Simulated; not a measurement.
# Zr2P2O6, r2SCAN: a self-consistent calculation at fixed positions

Program: an electronic-structure code (development build), plane waves with its own PAW datasets. The cell is a known structure type with other elements put in, at an estimated volume. It was generated, and needn't be a real material.

## Input

Lengths are in Å, energies in eV and positions fractional. Keys for the starting density, mixing and convergence are left out.

```yaml
crystal:
  lattice:
    - [5.024265, 0.0, 0.0]
    - [-2.512133, 4.351143, 0.0]
    - [-2.512133, 1.450381, 5.469426]
  atoms:
    - { symbol: Zr, position: [0.0, 0.0, 0.0] }
    - { symbol: Zr, position: [0.5, 0.5, 0.5] }
    - { symbol: P, position: [0.25, 0.75, 0.75] }
    - { symbol: P, position: [0.75, 0.25, 0.25] }
    - { symbol: O, position: [0.5264, 0.75, 0.75] }
    - { symbol: O, position: [0.25, 0.0264, 0.75] }
    - { symbol: O, position: [0.9736, 0.4736, 0.75] }
    - { symbol: O, position: [0.4736, 0.25, 0.25] }
    - { symbol: O, position: [0.75, 0.9736, 0.25] }
    - { symbol: O, position: [0.0264, 0.5264, 0.25] }
kpoints:
  mp_grid: { grid: [4, 4, 4], shift: [0.0, 0.0, 0.5] }
magnetization:
  spin_polarized: false
scf:
  occupations: { method: fermi_dirac }
  lower_state_search: "off"
hamiltonian:
  pseudopotentials: { kind: paw }
  xc: r2scan
basis:
  ecutwfc: 500
```

## Result

- Free energy: -13314.6963 eV per cell, -1331.4696 eV per atom (its zero depends on the PAW datasets)
- Energy extrapolated to zero smearing: -13314.5195 eV per cell
- Valence electrons: 70
- k-points at the start of the run: 10
- Spin: not polarised

Electrons near each atom are the smooth valence density's integral over a sphere (radii in Å: Zr 1.40, P 1.39, O 0.95). The spheres may overlap, only waves up to 11 Å⁻¹ are summed, and the values aren't ionic charges.

| Atom | Electrons |
|---|---|
| Zr 1 | 10.09 |
| Zr 2 | 10.09 |
| P 3 | 11.02 |
| P 4 | 11.02 |
| O 5 | 6.12 |
| O 6 | 6.12 |
| O 7 | 6.12 |
| O 8 | 6.12 |
| O 9 | 6.12 |
| O 10 | 6.12 |

Long-wave Fourier components of the smooth valence density, as its integral over the cell times exp(-iG·r), in electrons:

| h k l | d, Å | Re | Im |
|---|---|---|---|
| 1 0 -1 | 3.844 | 3.26 | 0.00 |
| 1 -1 0 | 3.844 | 3.26 | 0.00 |
| 0 1 1 | 3.844 | 3.26 | 0.00 |
| 0 1 -1 | 2.985 | 20.9 | 0.00 |
| 1 0 1 | 2.985 | 20.9 | 0.00 |
| 1 -1 -2 | 2.985 | 20.9 | 0.00 |
| 0 0 2 | 2.735 | -16.8 | 0.00 |
| 1 1 0 | 2.512 | 1.49 | 0.00 |
| 1 -2 -1 | 2.512 | 1.49 | 0.00 |
| 2 -1 -1 | 2.512 | 1.49 | 0.00 |
| 1 1 -1 | 2.283 | -16.6 | 0.00 |
| 1 -2 0 | 2.283 | 16.6 | 0.00 |
| 2 -1 0 | 2.283 | -16.6 | 0.00 |
| 1 1 1 | 2.283 | 16.6 | 0.00 |

This state isn't known to be the ground state.
